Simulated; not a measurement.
# CdHf2Si4Al6, PBE: a self-consistent calculation at fixed positions

Program: an electronic-structure code (development build), plane waves with its own PAW datasets. The cell is a known structure type with other elements put in, at an estimated volume. It was generated, and needn't be a real material.

## Input

Lengths are in Å, energies in eV and positions fractional. Keys for the starting density, mixing and convergence are left out.

```yaml
crystal:
  lattice:
    - [4.098753, 0.0, 0.0]
    - [-2.049377, 3.549631, 0.0]
    - [-2.049377, 1.18321, 16.397234]
  atoms:
    - { symbol: Cd, position: [0.0, 0.0, 0.0] }
    - { symbol: Hf, position: [0.43427, 0.56573, 0.30291] }
    - { symbol: Hf, position: [0.56573, 0.43427, 0.69709] }
    - { symbol: Si, position: [0.135, 0.865, 0.405] }
    - { symbol: Si, position: [0.865, 0.135, 0.595] }
    - { symbol: Si, position: [0.73423, 0.26577, 0.20259] }
    - { symbol: Si, position: [0.26577, 0.73423, 0.79741] }
    - { symbol: Al, position: [0.68283, 0.31717, 0.04839] }
    - { symbol: Al, position: [0.31717, 0.68283, 0.95161] }
    - { symbol: Al, position: [0.0517, 0.9483, 0.1551] }
    - { symbol: Al, position: [0.9483, 0.0517, 0.8449] }
    - { symbol: Al, position: [0.81459, 0.18541, 0.44367] }
    - { symbol: Al, position: [0.18541, 0.81459, 0.55633] }
kpoints:
  mp_grid: { grid: [5, 5, 2], shift: [0.5, 0.5, 0.0] }
magnetization:
  spin_polarized: false
scf:
  occupations: { method: fermi_dirac }
  lower_state_search: "off"
hamiltonian:
  pseudopotentials: { kind: paw }
  xc: pbe
basis:
  ecutwfc: 420
```

## Result

- Free energy: -45464.3673 eV per cell, -3497.2590 eV per atom (its zero depends on the PAW datasets)
- Energy extrapolated to zero smearing: -45464.2751 eV per cell
- Valence electrons: 106
- k-points at the start of the run: 18
- Spin: not polarised

Electrons near each atom are the smooth valence density's integral over a sphere (radii in Å: Cd 1.40, Hf 1.40, Si 1.40, Al 1.40). The spheres may overlap, only waves up to 11 Å⁻¹ are summed, and the values aren't ionic charges.

| Atom | Electrons |
|---|---|
| Cd 1 | 19.53 |
| Hf 2 | 23.80 |
| Hf 3 | 23.80 |
| Si 4 | 3.60 |
| Si 5 | 3.60 |
| Si 6 | 3.55 |
| Si 7 | 3.55 |
| Al 8 | 2.42 |
| Al 9 | 2.42 |
| Al 10 | 2.23 |
| Al 11 | 2.23 |
| Al 12 | 2.30 |
| Al 13 | 2.30 |

Long-wave Fourier components of the smooth valence density, as its integral over the cell times exp(-iG·r), in electrons:

| h k l | d, Å | Re | Im |
|---|---|---|---|
| 0 0 1 | 16.397 | 2.18 | 0.00 |
| 0 0 2 | 8.199 | -16.8 | 0.00 |
| 0 0 3 | 5.466 | 49.1 | 0.00 |
| 0 0 4 | 4.099 | 23.7 | 0.00 |
| 0 1 0 | 3.540 | -16.7 | 0.00 |
| 1 0 0 | 3.540 | -16.7 | 0.00 |
| 1 -1 -1 | 3.540 | -16.7 | 0.00 |
| 0 1 1 | 3.513 | 36.0 | 0.00 |
| 1 0 -1 | 3.513 | 36.0 | 0.00 |
| 1 -1 0 | 3.513 | 36.0 | 0.00 |
| 0 1 -1 | 3.410 | 11.5 | 0.00 |
| 1 0 1 | 3.410 | 11.5 | 0.00 |
| 1 -1 -2 | 3.410 | 11.6 | 0.00 |
| 0 1 2 | 3.339 | 29.1 | 0.00 |

This state isn't known to be the ground state.
